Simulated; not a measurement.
# Ge4Ir4Se4, LDA: a self-consistent calculation at fixed positions

Program: an electronic-structure code (development build), plane waves with its own PAW datasets. The cell is disordered. It was generated, and needn't be a real material.

## Input

Lengths are in Å, energies in eV and positions fractional. Keys for the starting density, mixing and convergence are left out.

```yaml
crystal:
  lattice:
    - [5.568472, 0.461605, 0.652942]
    - [-1.19752, 7.144139, 0.548011]
    - [0.79674, -0.860854, 5.324082]
  atoms:
    - { symbol: Ge, position: [0.233604, 0.016346, 0.688589] }
    - { symbol: Ge, position: [0.907356, 0.238499, 0.22676] }
    - { symbol: Ge, position: [0.438987, 0.203464, 0.317417] }
    - { symbol: Ge, position: [0.159024, 0.949291, 0.150435] }
    - { symbol: Ir, position: [0.846797, 0.214248, 0.757407] }
    - { symbol: Ir, position: [0.939281, 0.623929, 0.358222] }
    - { symbol: Ir, position: [0.689963, 0.942288, 0.432619] }
    - { symbol: Ir, position: [0.942698, 0.591216, 0.857073] }
    - { symbol: Se, position: [0.519009, 0.742953, 0.062076] }
    - { symbol: Se, position: [0.566418, 0.444641, 0.638191] }
    - { symbol: Se, position: [0.339807, 0.687162, 0.522781] }
    - { symbol: Se, position: [0.295461, 0.425976, 0.068424] }
kpoints:
  mp_grid: { grid: [4, 3, 4], shift: [0.5, 0.0, 0.0] }
magnetization:
  spin_polarized: false
scf:
  occupations: { method: fermi_dirac }
  lower_state_search: "off"
hamiltonian:
  pseudopotentials: { kind: paw }
  xc: lda
basis:
  ecutwfc: 420
```

## Result

- Free energy: -85042.1032 eV per cell, -7086.8419 eV per atom (its zero depends on the PAW datasets)
- Energy extrapolated to zero smearing: -85041.9504 eV per cell
- Valence electrons: 188
- k-points at the start of the run: 24
- Spin: not polarised

Electrons near each atom are the smooth valence density's integral over a sphere (radii in Å: Ge 1.40, Ir 1.40, Se 1.40). The spheres may overlap, only waves up to 11 Å⁻¹ are summed, and the values aren't ionic charges.

| Atom | Electrons |
|---|---|
| Ge 1 | 13.01 |
| Ge 2 | 13.15 |
| Ge 3 | 13.15 |
| Ge 4 | 13.09 |
| Ir 5 | 15.84 |
| Ir 6 | 15.93 |
| Ir 7 | 16.01 |
| Ir 8 | 15.82 |
| Se 9 | 15.12 |
| Se 10 | 15.24 |
| Se 11 | 15.29 |
| Se 12 | 15.22 |

Long-wave Fourier components of the smooth valence density, as its integral over the cell times exp(-iG·r), in electrons:

| h k l | d, Å | Re | Im |
|---|---|---|---|
| 0 1 0 | 7.215 | -9.65 | 3.78 |
| 1 0 0 | 5.447 | -1.60 | -2.63 |
| 0 0 1 | 5.264 | -10.2 | -11.7 |
| 1 -1 0 | 4.455 | -8.48 | 0.69 |
| 0 1 -1 | 4.449 | -12.6 | 7.47 |
| 1 0 1 | 4.340 | 5.33 | -9.56 |
| 1 1 0 | 4.247 | 9.66 | -9.44 |
| 0 1 1 | 4.080 | -6.17 | -13.1 |
| 1 -1 1 | 3.922 | 18.1 | 4.68 |
| 0 2 0 | 3.607 | -1.25 | -15.0 |
| 1 1 1 | 3.544 | 7.81 | 6.67 |
| 1 0 -1 | 3.401 | 17.9 | -11.7 |
| 0 2 -1 | 3.110 | -9.71 | -6.34 |
| 1 1 -1 | 3.109 | -19.0 | -26.9 |

This state isn't known to be the ground state.
